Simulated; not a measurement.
# YB2, r2SCAN: a self-consistent calculation at fixed positions

Program: an electronic-structure code (development build), plane waves with its own PAW datasets. The cell is a known structure type with other elements put in, at an estimated volume. It was generated, and needn't be a real material.

## Input

Lengths are in Å, energies in eV and positions fractional. Keys for the starting density, mixing and convergence are left out.

```yaml
crystal:
  lattice:
    - [3.320372, 0.0, 0.0]
    - [-1.660186, 2.87553, 0.0]
    - [0.0, 0.0, 3.586001]
  atoms:
    - { symbol: "Y", position: [0.0, 0.0, 0.0] }
    - { symbol: B, position: [0.3333, 0.6667, 0.5] }
    - { symbol: B, position: [0.6666, 0.3333, 0.5] }
kpoints:
  mp_grid: { grid: [6, 6, 5], shift: [0.0, 0.0, 0.0] }
magnetization:
  spin_polarized: false
scf:
  occupations: { method: cold, width: 0.0191 }
  lower_state_search: "off"
hamiltonian:
  pseudopotentials: { kind: paw }
  xc: r2scan
basis:
  ecutwfc: 500
```

## Result

- Free energy: -4174.4960 eV per cell, -1391.4987 eV per atom (its zero depends on the PAW datasets)
- Energy extrapolated to zero smearing: -4174.4959 eV per cell
- Valence electrons: 17
- k-points at the start of the run: 39
- Spin: not polarised

Electrons near each atom are the smooth valence density's integral over a sphere (radii in Å: Y 1.40, B 1.15). The spheres may overlap, only waves up to 11 Å⁻¹ are summed, and the values aren't ionic charges.

| Atom | Electrons |
|---|---|
| Y 1 | 9.24 |
| B 2 | 3.03 |
| B 3 | 3.03 |

Long-wave Fourier components of the smooth valence density, as the integral over the cell of the density times exp(-iG·r), in electrons:

| h k l | d, Å | Re | Im |
|---|---|---|---|
| 0 0 1 | 3.586 | 2.85 | 0.00 |
| 0 1 0 | 2.876 | 3.66 | 0.00 |
| 1 0 0 | 2.876 | 3.66 | 0.00 |
| 1 -1 0 | 2.876 | 3.66 | 0.00 |
| 0 1 1 | 2.243 | 4.30 | 0.00 |
| 0 1 -1 | 2.243 | 4.30 | 0.00 |
| 1 0 1 | 2.243 | 4.30 | 0.00 |
| 1 0 -1 | 2.243 | 4.30 | 0.00 |
| 1 -1 1 | 2.243 | 4.30 | 0.00 |
| 1 -1 -1 | 2.243 | 4.30 | 0.00 |
| 0 0 2 | 1.793 | 2.61 | 0.00 |
| 1 1 0 | 1.660 | 2.01 | 0.00 |
| 1 -2 0 | 1.660 | 2.01 | 0.00 |
| 2 -1 0 | 1.660 | 2.01 | 0.00 |

This state isn't known to be the ground state.
